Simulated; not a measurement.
# V4O6, a composed functional: a self-consistent calculation at fixed positions

Program: an electronic-structure code (development build), plane waves with its own PAW datasets. The cell is a known structure type with other elements put in, then strained and with its atoms displaced. It was generated, and needn't be a real material.

## Input

Lengths are in Å, energies in eV and positions fractional. Keys for the starting density, mixing and convergence are left out.

```yaml
crystal:
  lattice:
    - [5.230096, -0.052285, 0.015243]
    - [-2.616213, 1.50104, 4.65949]
    - [2.660328, -4.510725, 0.026541]
  atoms:
    - { symbol: V, position: [0.393042, 0.077972, 0.324534] }
    - { symbol: V, position: [0.183746, 0.466476, 0.168325] }
    - { symbol: V, position: [0.728748, 0.979721, 0.623638] }
    - { symbol: V, position: [0.823814, 0.59904, 0.942887] }
    - { symbol: O, position: [0.958341, 0.771302, 0.23364] }
    - { symbol: O, position: [0.319348, 0.752217, 0.521345] }
    - { symbol: O, position: [0.542481, 0.76071, 0.963402] }
    - { symbol: O, position: [0.043765, 0.193262, 0.717864] }
    - { symbol: O, position: [0.747646, 0.2239, 0.434587] }
    - { symbol: O, position: [0.482285, 0.272921, 0.05824] }
kpoints:
  mp_grid: { grid: [4, 4, 4], shift: [0.5, 0.5, 0.5] }
magnetization:
  spin_polarized: false
scf:
  occupations: { method: fermi_dirac }
  lower_state_search: "off"
hamiltonian:
  pseudopotentials: { kind: paw }
  xc: { exchange: r2scan, correlation: pbesol }
basis:
  ecutwfc: 500
```

## Result

- Free energy: -15107.5034 eV per cell, -1510.7503 eV per atom (its zero depends on the PAW datasets)
- Energy extrapolated to zero smearing: -15107.3008 eV per cell
- Valence electrons: 88
- k-points at the start of the run: 32
- Spin: not polarised

Electrons near each atom are the smooth valence density's integral over a sphere (radii in Å: V 1.40, O 0.95). The spheres may overlap, only waves up to 11 Å⁻¹ are summed, and the values aren't ionic charges.

| Atom | Electrons |
|---|---|
| V 1 | 12.81 |
| V 2 | 12.40 |
| V 3 | 13.46 |
| V 4 | 13.05 |
| O 5 | 5.91 |
| O 6 | 5.69 |
| O 7 | 5.79 |
| O 8 | 5.85 |
| O 9 | 5.76 |
| O 10 | 5.83 |

Long-wave Fourier components of the smooth valence density, as its integral over the cell times exp(-iG·r), in electrons:

| h k l | d, Å | Re | Im |
|---|---|---|---|
| 0 1 0 | 4.673 | 3.99 | 0.77 |
| 1 -1 1 | 4.322 | -1.36 | -3.32 |
| 0 0 1 | 4.281 | 2.07 | -9.33 |
| 1 0 0 | 4.267 | -3.19 | 4.65 |
| 1 0 1 | 3.837 | -15.3 | 5.06 |
| 1 -1 0 | 3.773 | -6.69 | 3.07 |
| 0 1 -1 | 3.763 | -19.1 | 0.99 |
| 0 1 1 | 2.773 | -23.1 | 10.1 |
| 1 -2 1 | 2.766 | -26.7 | -0.83 |
| 1 1 0 | 2.761 | -14.3 | 7.92 |
| 1 -1 2 | 2.618 | 14.9 | -5.72 |
| 2 -1 1 | 2.615 | 15.8 | -7.10 |
| 1 0 -1 | 2.573 | 15.1 | -2.67 |
| 1 1 1 | 2.398 | -1.09 | 3.39 |

This state isn't known to be the ground state.
